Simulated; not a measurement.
# O4I2Bi2Ba2F, PBE: a self-consistent calculation at fixed positions

Program: an electronic-structure code (development build), plane waves with its own PAW datasets. The cell is a crystal's, with a point defect. It was generated, and needn't be a real material.

## Input

Lengths are in Å, energies in eV and positions fractional. Keys for the starting density, mixing and convergence are left out.

```yaml
crystal:
  lattice:
    - [6.052821, -0.099301, 0.07804]
    - [3.141503, -6.986153, -0.018215]
    - [-0.075099, -0.04752, -6.084359]
  atoms:
    - { symbol: O, position: [0.255304, 0.964647, 0.997393] }
    - { symbol: O, position: [0.711718, 0.990093, 0.493132] }
    - { symbol: O, position: [0.753121, 0.009163, 0.016563] }
    - { symbol: O, position: [0.2202, 0.019466, 0.485693] }
    - { symbol: I, position: [0.751197, 0.518094, 0.701208] }
    - { symbol: I, position: [0.26658, 0.477384, 0.250557] }
    - { symbol: Bi, position: [0.105907, 0.807937, 0.740087] }
    - { symbol: Bi, position: [0.918717, 0.146108, 0.23888] }
    - { symbol: Ba, position: [0.368641, 0.216213, 0.750721] }
    - { symbol: Ba, position: [0.562962, 0.80053, 0.260909] }
    - { symbol: F, position: [0.083413, 0.643868, 0.891165] }
kpoints:
  mp_grid: { grid: [4, 3, 3], shift: [0.0, 0.5, 0.0] }
magnetization:
  spin_polarized: false
scf:
  occupations: { method: fermi_dirac }
  lower_state_search: "off"
hamiltonian:
  pseudopotentials: { kind: paw }
  xc: pbe
total_charge: 2
basis:
  ecutwfc: 420
```

## Result

- Free energy: -54809.8783 eV per cell, -4982.7162 eV per atom (its zero depends on the PAW datasets)
- Energy extrapolated to zero smearing: -54809.6938 eV per cell
- Valence electrons: 113
- k-points at the start of the run: 19
- Spin: not polarised

Electrons near each atom are the smooth valence density's integral over a sphere (radii in Å: O 0.95, I 1.40, Bi 1.40, Ba 1.40, F 0.96). The spheres may overlap, only waves up to 11 Å⁻¹ are summed, and the values aren't ionic charges.

| Atom | Electrons |
|---|---|
| O 1 | 5.52 |
| O 2 | 5.42 |
| O 3 | 5.48 |
| O 4 | 5.51 |
| I 5 | 14.99 |
| I 6 | 14.96 |
| Bi 7 | 13.66 |
| Bi 8 | 12.53 |
| Ba 9 | 7.33 |
| Ba 10 | 7.44 |
| F 11 | 7.08 |

Long-wave Fourier components of the smooth valence density, as its integral over the cell times exp(-iG·r), in electrons:

| h k l | d, Å | Re | Im |
|---|---|---|---|
| 0 1 0 | 6.933 | 5.18 | 6.96 |
| 0 0 1 | 6.082 | 0.16 | 2.16 |
| 1 1 0 | 5.613 | 7.45 | 5.91 |
| 1 0 0 | 5.478 | 12.3 | -7.01 |
| 0 1 1 | 4.611 | -12.4 | -3.47 |
| 0 1 -1 | 4.535 | 14.5 | 9.18 |
| 1 1 -1 | 4.160 | -2.34 | 11.7 |
| 1 0 -1 | 4.132 | 9.63 | -10.7 |
| 1 1 1 | 4.090 | 7.81 | 5.12 |
| 1 0 1 | 4.011 | -0.46 | -0.35 |
| 1 2 0 | 3.733 | 6.13 | -3.82 |
| 1 -1 0 | 3.615 | -0.55 | -0.96 |
| 0 2 0 | 3.466 | 22.7 | -5.84 |
| 1 2 -1 | 3.185 | 41.2 | -0.40 |

This state isn't known to be the ground state.
